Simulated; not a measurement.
# Bi2O9SrTa2, a composed functional: a self-consistent calculation at fixed positions

Program: an electronic-structure code (development build), plane waves with its own PAW datasets. The cell is strained, with displaced atoms. It was generated, and needn't be a real material.

## Input

Lengths are in Å, energies in eV and positions fractional. Keys for the starting density, mixing and convergence are left out.

```yaml
crystal:
  lattice:
    - [-2.01131896, 2.01165801, 12.89844173]
    - [2.01652875, -2.01520274, 12.89980912]
    - [2.01063927, 2.01452305, -12.89899539]
  atoms:
    - { symbol: Bi, position: [0.19393213, 0.1986721, 0.98943365] }
    - { symbol: Bi, position: [0.79905073, 0.79252744, 0.9925439] }
    - { symbol: O, position: [0.50784612, 0.50836888, 0.01877202] }
    - { symbol: O, position: [0.34079855, 0.34113647, 0.98873465] }
    - { symbol: O, position: [0.65132552, 0.65855027, 0.00561872] }
    - { symbol: Sr, position: [0.99304374, 0.00860507, 0.99928089] }
    - { symbol: O, position: [0.75664424, 0.25315773, 0.5057194] }
    - { symbol: O, position: [0.24638874, 0.74739588, 0.49830236] }
    - { symbol: O, position: [0.58680052, 0.08257815, 0.52108404] }
    - { symbol: O, position: [0.07370169, 0.58558258, 0.50475894] }
    - { symbol: O, position: [0.42092231, 0.9353639, 0.50891713] }
    - { symbol: O, position: [0.93786849, 0.43219695, 0.51866663] }
    - { symbol: Ta, position: [0.41414104, 0.41790118, 0.0018853] }
    - { symbol: Ta, position: [0.59056637, 0.59826601, 0.01715321] }
kpoints:
  mp_grid: { grid: [5, 5, 6], shift: [0.0, 0.0, 0.0] }
magnetization:
  spin_polarized: false
scf:
  occupations: { method: fermi_dirac, width: 0.0964 }
  lower_state_search: "off"
hamiltonian:
  pseudopotentials: { kind: paw }
  xc: { exchange: b88, correlation: pbe }
basis:
  ecutwfc: 420
```

## Result

- Free energy: -53503.3262 eV per cell, -3821.6662 eV per atom (its zero depends on the PAW datasets)
- Energy extrapolated to zero smearing: -53503.3159 eV per cell
- Valence electrons: 120
- k-points at the start of the run: 76
- Spin: not polarised

Electrons near each atom are the smooth valence density's integral over a sphere (radii in Å: Bi 1.40, O 0.95, Sr 1.40, Ta 1.40). The spheres may overlap, only waves up to 11 Å⁻¹ are summed, and the values aren't ionic charges.

| Atom | Electrons |
|---|---|
| Bi 1 | 12.48 |
| Bi 2 | 12.45 |
| O 3 | 5.68 |
| O 4 | 5.76 |
| O 5 | 5.83 |
| Sr 6 | 8.01 |
| O 7 | 5.60 |
| O 8 | 5.60 |
| O 9 | 5.75 |
| O 10 | 5.75 |
| O 11 | 5.75 |
| O 12 | 5.75 |
| Ta 13 | 12.02 |
| Ta 14 | 12.16 |

Long-wave Fourier components of the smooth valence density, as the integral over the cell of the density times exp(-iG·r), in electrons:

| h k l | d, Å | Re | Im |
|---|---|---|---|
| 1 1 -1 | 12.899 | 1.92 | -0.02 |
| 2 2 -2 | 6.450 | 5.71 | -0.11 |
| 3 3 -3 | 4.300 | -21.7 | 0.49 |
| 0 1 0 | 3.979 | -13.1 | 0.79 |
| 1 0 -1 | 3.979 | -13.9 | -0.73 |
| 0 1 -1 | 3.978 | -14.6 | -1.10 |
| 1 0 0 | 3.978 | -11.9 | 0.59 |
| 1 2 -1 | 3.648 | -2.40 | -0.44 |
| 1 2 -2 | 3.647 | -5.20 | -0.51 |
| 2 1 -2 | 3.647 | -4.21 | 0.57 |
| 2 1 -1 | 3.646 | -3.46 | 0.33 |
| 4 4 -4 | 3.225 | -12.8 | 0.75 |
| 2 3 -2 | 3.175 | 27.4 | -1.33 |
| 2 3 -3 | 3.175 | 27.7 | -1.06 |

This state isn't known to be the ground state.
